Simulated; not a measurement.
# Ga2Na2Te4Cs4, RPBE with spin-orbit coupling: a self-consistent calculation at fixed positions

Program: an electronic-structure code (development build), plane waves with its own PAW datasets. The cell is a known structure type with other elements put in, at an estimated volume. It was generated, and needn't be a real material.

## Input

Lengths are in Å, energies in eV and positions fractional. Keys for the starting density, mixing and convergence are left out.

```yaml
crystal:
  lattice:
    - [0.0, 0.0, 7.081621]
    - [7.253448, 0.0, 0.0]
    - [3.626724, 7.976681, -3.540811]
  atoms:
    - { symbol: Ga, position: [0.75, 0.5, 0.0] }
    - { symbol: Ga, position: [0.25, 0.5, 0.0] }
    - { symbol: Na, position: [0.25, 0.0, 0.0] }
    - { symbol: Na, position: [0.75, 0.0, 0.0] }
    - { symbol: Te, position: [0.59463, 0.60684, 0.18926] }
    - { symbol: Te, position: [0.40537, 0.39316, 0.81074] }
    - { symbol: Te, position: [0.90537, 0.7961, 0.81074] }
    - { symbol: Te, position: [0.09463, 0.2039, 0.18926] }
    - { symbol: Cs, position: [0.82584, 0.41583, 0.65168] }
    - { symbol: Cs, position: [0.17416, 0.58417, 0.34832] }
    - { symbol: Cs, position: [0.67416, 0.06751, 0.34832] }
    - { symbol: Cs, position: [0.32584, 0.93249, 0.65168] }
kpoints:
  mp_grid: { grid: [3, 3, 3], shift: [0.0, 0.0, 0.5] }
magnetization:
  noncollinear: true
  spin_orbit: true
scf:
  occupations: { method: fermi_dirac }
hamiltonian:
  pseudopotentials: { kind: paw_fr }
  xc: rpbe
basis:
  ecutwfc: 420
```

## Result

- Free energy: -61265.8857 eV per cell, -5105.4905 eV per atom (its zero depends on the PAW datasets)
- Energy extrapolated to zero smearing: -61265.8458 eV per cell
- Valence electrons: 144
- k-points at the start of the run: 27 (the crystal's symmetry wasn't imposed)
- Spin: spinor wavefunctions, with every site's spin moment under 0.01 μB

Electrons near each atom are the smooth valence density's integral over a sphere (radii in Å: Ga 1.40, Na 1.40, Te 1.40, Cs 1.40). The spheres may overlap, only waves up to 11 Å⁻¹ are summed, and the values aren't ionic charges.

| Atom | Electrons |
|---|---|
| Ga 1 | 12.04 |
| Ga 2 | 12.04 |
| Na 3 | 8.27 |
| Na 4 | 8.27 |
| Te 5 | 14.22 |
| Te 6 | 14.22 |
| Te 7 | 14.22 |
| Te 8 | 14.22 |
| Cs 9 | 6.73 |
| Cs 10 | 6.73 |
| Cs 11 | 6.73 |
| Cs 12 | 6.73 |

Long-wave Fourier components of the smooth valence density, as its integral over the cell times exp(-iG·r), in electrons:

| h k l | d, Å | Re | Im |
|---|---|---|---|
| 0 0 1 | 7.977 | 46.0 | 0.00 |
| 0 1 0 | 6.603 | -20.8 | 0.00 |
| 0 1 1 | 6.603 | -20.8 | 0.00 |
| 0 1 2 | 4.289 | -4.30 | 0.00 |
| 0 1 -1 | 4.289 | -4.30 | 0.00 |
| 1 1 -1 | 4.277 | 26.7 | 0.00 |
| 1 -1 -2 | 4.277 | -26.7 | 0.00 |
| 1 1 1 | 4.277 | -26.7 | 0.00 |
| 1 -1 0 | 4.277 | 26.7 | 0.00 |
| 0 0 2 | 3.988 | -4.77 | 0.00 |
| 0 2 1 | 3.627 | -18.4 | 0.00 |
| 2 0 -1 | 3.541 | 25.1 | 0.00 |
| 0 2 0 | 3.301 | 28.7 | 0.00 |
| 0 2 2 | 3.301 | 28.7 | 0.00 |

This state isn't known to be the ground state.
